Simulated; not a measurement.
# Ag4Gd2In2F6PtMn, PBE: a self-consistent calculation at fixed positions

Program: an electronic-structure code (development build), plane waves with its own PAW datasets. The cell is a stack of two films. It was generated, and needn't be a real material.

## Input

Lengths are in Å, energies in eV and positions fractional. Keys for the starting density, mixing and convergence are left out.

```yaml
crystal:
  lattice:
    - [4.953626, 0.062747, -0.016119]
    - [-2.531153, -4.313403, 0.033317]
    - [-0.04368, -0.07903, 13.34873]
  atoms:
    - { symbol: Ag, position: [0.451479, 0.246652, 0.255881] }
    - { symbol: Ag, position: [0.776537, 0.914365, 0.539981] }
    - { symbol: Ag, position: [0.785137, 0.94267, 0.106612] }
    - { symbol: Ag, position: [0.080549, 0.532811, 0.40604] }
    - { symbol: Gd, position: [0.099362, 0.600499, 0.182564] }
    - { symbol: Gd, position: [0.442579, 0.236911, 0.46242] }
    - { symbol: In, position: [0.406032, 0.2123, 0.048373] }
    - { symbol: In, position: [0.753825, 0.895188, 0.312514] }
    - { symbol: F, position: [0.108431, 0.116197, 0.751835] }
    - { symbol: F, position: [0.340133, 0.790029, 0.760049] }
    - { symbol: F, position: [0.714321, 0.517328, 0.759575] }
    - { symbol: F, position: [0.994911, 0.475621, 0.936298] }
    - { symbol: F, position: [0.776127, 0.855599, 0.935114] }
    - { symbol: F, position: [0.385753, 0.08654, 0.919364] }
    - { symbol: Pt, position: [0.051372, 0.800209, 0.836944] }
    - { symbol: Mn, position: [0.373204, 0.470558, 0.661988] }
kpoints:
  mp_grid: { grid: [4, 4, 2], shift: [0.5, 0.5, 0.5] }
magnetization:
  spin_polarized: false
scf:
  occupations: { method: fermi_dirac }
  lower_state_search: "off"
hamiltonian:
  pseudopotentials: { kind: paw }
  xc: pbe
basis:
  ecutwfc: 420
```

## Result

- Free energy: -81471.7209 eV per cell, -5091.9826 eV per atom (its zero depends on the PAW datasets)
- Energy extrapolated to zero smearing: -81470.6876 eV per cell
- Valence electrons: 213
- k-points at the start of the run: 16
- Spin: not polarised

Electrons near each atom are the smooth valence density's integral over a sphere (radii in Å: Ag 1.40, Gd 1.40, In 1.40, F 0.96, Pt 1.40, Mn 1.40). The spheres may overlap, only waves up to 11 Å⁻¹ are summed, and the values aren't ionic charges.

| Atom | Electrons |
|---|---|
| Ag 1 | 18.24 |
| Ag 2 | 18.07 |
| Ag 3 | 18.18 |
| Ag 4 | 18.12 |
| Gd 5 | 15.94 |
| Gd 6 | 15.93 |
| In 7 | 11.84 |
| In 8 | 11.53 |
| F 9 | 6.82 |
| F 10 | 6.82 |
| F 11 | 6.78 |
| F 12 | 6.67 |
| F 13 | 6.68 |
| F 14 | 6.88 |
| Pt 15 | 18.21 |
| Mn 16 | 14.25 |

Long-wave Fourier components of the smooth valence density, as its integral over the cell times exp(-iG·r), in electrons:

| h k l | d, Å | Re | Im |
|---|---|---|---|
| 0 0 1 | 13.348 | -1.08 | -14.2 |
| 0 0 2 | 6.674 | -7.31 | 8.07 |
| 0 0 3 | 4.449 | -20.8 | -10.3 |
| 1 -1 0 | 4.335 | 17.4 | -12.3 |
| 0 1 0 | 4.281 | 8.18 | 6.13 |
| 1 0 0 | 4.241 | 2.24 | -3.81 |
| 1 -1 -1 | 4.137 | -11.4 | -31.0 |
| 1 -1 1 | 4.109 | -2.60 | -0.77 |
| 0 1 1 | 4.090 | -1.46 | 7.67 |
| 0 1 -1 | 4.062 | 31.9 | 9.15 |
| 1 0 1 | 4.042 | 20.9 | 5.90 |
| 1 0 -1 | 4.041 | 2.42 | -4.36 |
| 1 -1 -2 | 3.654 | -26.5 | 33.8 |
| 0 1 2 | 3.623 | 12.3 | -13.6 |

This state isn't known to be the ground state.
